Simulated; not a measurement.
# BaCoAg2S4, r2SCAN: a self-consistent calculation at fixed positions

Program: an electronic-structure code (development build), plane waves with its own PAW datasets. The cell is a known structure type with other elements put in, at an estimated volume. It was generated, and needn't be a real material.

## Input

Lengths are in Å, energies in eV and positions fractional. Keys for the starting density, mixing and convergence are left out.

```yaml
crystal:
  lattice:
    - [-3.50354762, 3.99022004, 3.3693442]
    - [3.50354762, -3.99022004, 3.3693442]
    - [3.50354762, 3.99022004, -3.3693442]
  atoms:
    - { symbol: Ba, position: [0.0, 0.0, 0.0] }
    - { symbol: Co, position: [0.5, 0.0, 0.5] }
    - { symbol: Ag, position: [0.2041, 0.5, 0.7041] }
    - { symbol: Ag, position: [0.7959, 0.5, 0.2959] }
    - { symbol: S, position: [0.5335, 0.3959, 0.5262] }
    - { symbol: S, position: [0.8697, 0.0073, 0.4738] }
    - { symbol: S, position: [0.4665, 0.9927, 0.8624] }
    - { symbol: S, position: [0.1303, 0.6041, 0.1376] }
kpoints:
  mp_grid: { grid: [4, 4, 4], shift: [0.0, 0.0, 0.0] }
magnetization:
  spin_polarized: false
scf:
  occupations: { method: fermi_dirac, width: 0.0279 }
  lower_state_search: "off"
hamiltonian:
  pseudopotentials: { kind: paw }
  xc: r2scan
basis:
  ecutwfc: 500
```

## Result

- Free energy: -29931.5576 eV per cell, -3741.4447 eV per atom (its zero depends on the PAW datasets)
- Energy extrapolated to zero smearing: -29931.5383 eV per cell
- Valence electrons: 89
- k-points at the start of the run: 18
- Spin: not polarised

Electrons near each atom are the smooth valence density's integral over a sphere (radii in Å: Ba 1.40, Co 1.39, Ag 1.40, S 1.32). The spheres may overlap, only waves up to 11 Å⁻¹ are summed, and the values aren't ionic charges.

| Atom | Electrons |
|---|---|
| Ba 1 | 7.34 |
| Co 2 | 16.40 |
| Ag 3 | 18.04 |
| Ag 4 | 18.04 |
| S 5 | 5.29 |
| S 6 | 5.29 |
| S 7 | 5.29 |
| S 8 | 5.29 |

Long-wave Fourier components of the smooth valence density, as its integral over the cell times exp(-iG·r), in electrons:

| h k l | d, Å | Re | Im |
|---|---|---|---|
| 1 -1 0 | 5.266 | -20.9 | 0.00 |
| 0 0 1 | 5.266 | -20.9 | 0.00 |
| 0 1 -1 | 5.149 | -1.95 | 0.00 |
| 1 0 0 | 5.149 | -1.95 | 0.00 |
| 0 1 0 | 4.857 | -9.02 | 0.00 |
| 1 0 -1 | 4.857 | -9.02 | 0.00 |
| 1 -1 1 | 3.990 | -13.5 | 0.00 |
| 1 -1 -1 | 3.503 | 35.4 | 0.00 |
| 1 1 -1 | 3.369 | 34.2 | 0.00 |
| 1 -2 1 | 3.083 | 37.2 | -8.43 |
| 2 -1 0 | 3.083 | 37.2 | 8.43 |
| 0 1 -2 | 3.083 | 37.2 | -8.43 |
| 1 0 1 | 3.083 | 37.2 | -8.43 |
| 1 -2 0 | 2.897 | -0.97 | 5.31 |

This state isn't known to be the ground state.
